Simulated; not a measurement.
# C2O2NH4, r2SCAN0: a self-consistent calculation at fixed positions

Program: an electronic-structure code (development build), plane waves with its own PAW datasets. The system is an isolated atom, molecule or cluster in a periodic box.

## Input

Lengths are in Å, energies in eV and positions fractional. Keys for the starting density, mixing and convergence are left out.

```yaml
crystal:
  lattice:
    - [12.728495, 0.0, 0.0]
    - [0.0, 10.764196, 0.0]
    - [0.0, 0.0, 11.430149]
  atoms:
    - { symbol: C, position: [0.57276863, 0.418172796, 0.495939687], spin: 1.0 }
    - { symbol: O, position: [0.501108351, 0.421910792, 0.592824101] }
    - { symbol: C, position: [0.420732374, 0.503098955, 0.559469421] }
    - { symbol: "N", position: [0.443839539, 0.545214696, 0.438821227] }
    - { symbol: O, position: [0.54647471, 0.516049431, 0.420256965] }
    - { symbol: H, position: [0.649749338, 0.431716927, 0.528122458] }
    - { symbol: H, position: [0.350250662, 0.451210137, 0.557954007] }
    - { symbol: H, position: [0.414311676, 0.581827204, 0.615454358] }
    - { symbol: H, position: [0.402785605, 0.495348606, 0.384545642] }
kpoints:
  mp_grid: { grid: [1, 1, 1], shift: [0, 0, 0] }
magnetization:
  spin_polarized: true
scf:
  occupations: { method: fermi_dirac, width: 0.0448 }
hamiltonian:
  pseudopotentials: { kind: paw }
  xc: r2scan0
basis:
  ecutwfc: 500
```

## Result

- Free energy: -2082.4456 eV per cell, -231.3828 eV per atom (its zero depends on the PAW datasets)
- Valence electrons: 29
- k-points at the start of the run: 1
- Spin: collinear
- Total spin moment of the cell: about 1.0 μB

Electrons near each atom are the smooth valence density's integral over a sphere (radii in Å: C 1.06, O 0.95, N 1.02, H 0.66). The spheres may overlap, only waves up to 11 Å⁻¹ are summed, and the values aren't ionic charges. The spin moments are the program's own, from other spheres that don't overlap.

| Atom | Electrons | Spin moment, μB |
|---|---|---|
| C 1 | 4.61 | 0.15 |
| O 2 | 5.99 | 0.09 |
| C 3 | 4.98 | 0.00 |
| N 4 | 5.69 | 0.00 |
| O 5 | 6.05 | 0.09 |
| H 6 | 0.92 | 0.02 |
| H 7 | 0.94 | 0.00 |
| H 8 | 0.93 | 0.00 |
| H 9 | 1.07 | 0.00 |

Long-wave Fourier components of the smooth valence density, as its integral over the cell times exp(-iG·r), in electrons:

| h k l | d, Å | Re | Im |
|---|---|---|---|
| 1 0 0 | 12.729 | -25.9 | -1.04 |
| 0 0 1 | 11.430 | -25.2 | 0.37 |
| 0 1 0 | 10.764 | -26.2 | -2.80 |
| 1 0 1 | 8.504 | 23.4 | 0.46 |
| 1 0 -1 | 8.504 | 21.4 | 1.00 |
| 1 1 0 | 8.219 | 24.9 | 3.61 |
| 1 -1 0 | 8.219 | 21.9 | -1.36 |
| 0 1 1 | 7.836 | 25.0 | 2.51 |
| 0 1 -1 | 7.836 | 20.6 | 2.50 |
| 1 1 1 | 6.673 | -24.7 | -3.10 |
| 1 1 -1 | 6.673 | -18.6 | -2.95 |
| 1 -1 1 | 6.673 | -17.8 | 1.24 |
| 1 -1 -1 | 6.673 | -20.0 | 1.43 |
| 2 0 0 | 6.364 | 18.1 | 1.46 |

This state isn't known to be the ground state.
